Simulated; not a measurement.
# Au2Tl2Cl7, r2SCAN: a self-consistent calculation at fixed positions

Program: an electronic-structure code (development build), plane waves with its own PAW datasets. The cell is a crystal's, with a point defect. It was generated, and needn't be a real material.

## Input

Lengths are in Å, energies in eV and positions fractional. Keys for the starting density, mixing and convergence are left out.

```yaml
crystal:
  lattice:
    - [0.142593, 6.109271, 0.155341]
    - [5.897927, -2.904111, 0.037894]
    - [1.790478, -0.20281, -9.421982]
  atoms:
    - { symbol: Au, position: [0.997427, 0.504199, 0.499729] }
    - { symbol: Au, position: [0.50551, 0.500948, 0.99691] }
    - { symbol: Tl, position: [0.235494, 0.001728, 0.752917] }
    - { symbol: Tl, position: [0.770644, 0.005498, 0.249298] }
    - { symbol: Cl, position: [0.794019, 0.130602, 0.571075] }
    - { symbol: Cl, position: [0.208884, 0.871741, 0.429329] }
    - { symbol: Cl, position: [0.318782, 0.129914, 0.070565] }
    - { symbol: Cl, position: [0.719549, 0.527675, 0.649429] }
    - { symbol: Cl, position: [0.181286, 0.458978, 0.85071] }
    - { symbol: Cl, position: [0.278975, 0.455633, 0.352358] }
    - { symbol: Cl, position: [0.826011, 0.552563, 0.145228] }
kpoints:
  mp_grid: { grid: [3, 3, 2], shift: [0.0, 0.5, 0.0] }
magnetization:
  spin_polarized: false
scf:
  occupations: { method: cold, width: 0.0995 }
  lower_state_search: "off"
hamiltonian:
  pseudopotentials: { kind: paw }
  xc: r2scan
basis:
  ecutwfc: 500
```

## Result

- Free energy: -56835.3960 eV per cell, -5166.8542 eV per atom (its zero depends on the PAW datasets)
- Energy extrapolated to zero smearing: -56835.3915 eV per cell
- Valence electrons: 113
- k-points at the start of the run: 10
- Spin: not polarised

Electrons near each atom are the smooth valence density's integral over a sphere (radii in Å: Au 1.40, Tl 1.40, Cl 1.28). The spheres may overlap, only waves up to 11 Å⁻¹ are summed, and the values aren't ionic charges.

| Atom | Electrons |
|---|---|
| Au 1 | 18.03 |
| Au 2 | 17.95 |
| Tl 3 | 11.08 |
| Tl 4 | 11.08 |
| Cl 5 | 6.28 |
| Cl 6 | 6.30 |
| Cl 7 | 6.29 |
| Cl 8 | 6.18 |
| Cl 9 | 6.22 |
| Cl 10 | 6.14 |
| Cl 11 | 6.21 |

Long-wave Fourier components of the smooth valence density, as its integral over the cell times exp(-iG·r), in electrons:

| h k l | d, Å | Re | Im |
|---|---|---|---|
| 0 0 1 | 9.446 | -5.53 | -2.37 |
| 0 1 0 | 5.879 | -22.3 | -4.51 |
| 1 0 0 | 5.543 | 5.83 | -4.68 |
| 0 1 1 | 5.420 | -1.23 | -5.76 |
| 1 -1 0 | 5.292 | 1.05 | -6.61 |
| 1 -1 -1 | 4.873 | 21.2 | -3.55 |
| 1 0 1 | 4.853 | -19.2 | -4.04 |
| 0 0 2 | 4.723 | 15.2 | -3.31 |
| 1 0 -1 | 4.712 | -42.9 | -4.26 |
| 0 1 -1 | 4.650 | -5.17 | -1.04 |
| 1 -1 1 | 4.397 | 44.8 | -5.21 |
| 0 1 2 | 4.030 | -37.9 | -4.15 |
| 1 -1 -2 | 3.755 | 9.23 | -3.23 |
| 1 0 2 | 3.656 | 17.5 | -0.97 |

This state isn't known to be the ground state.
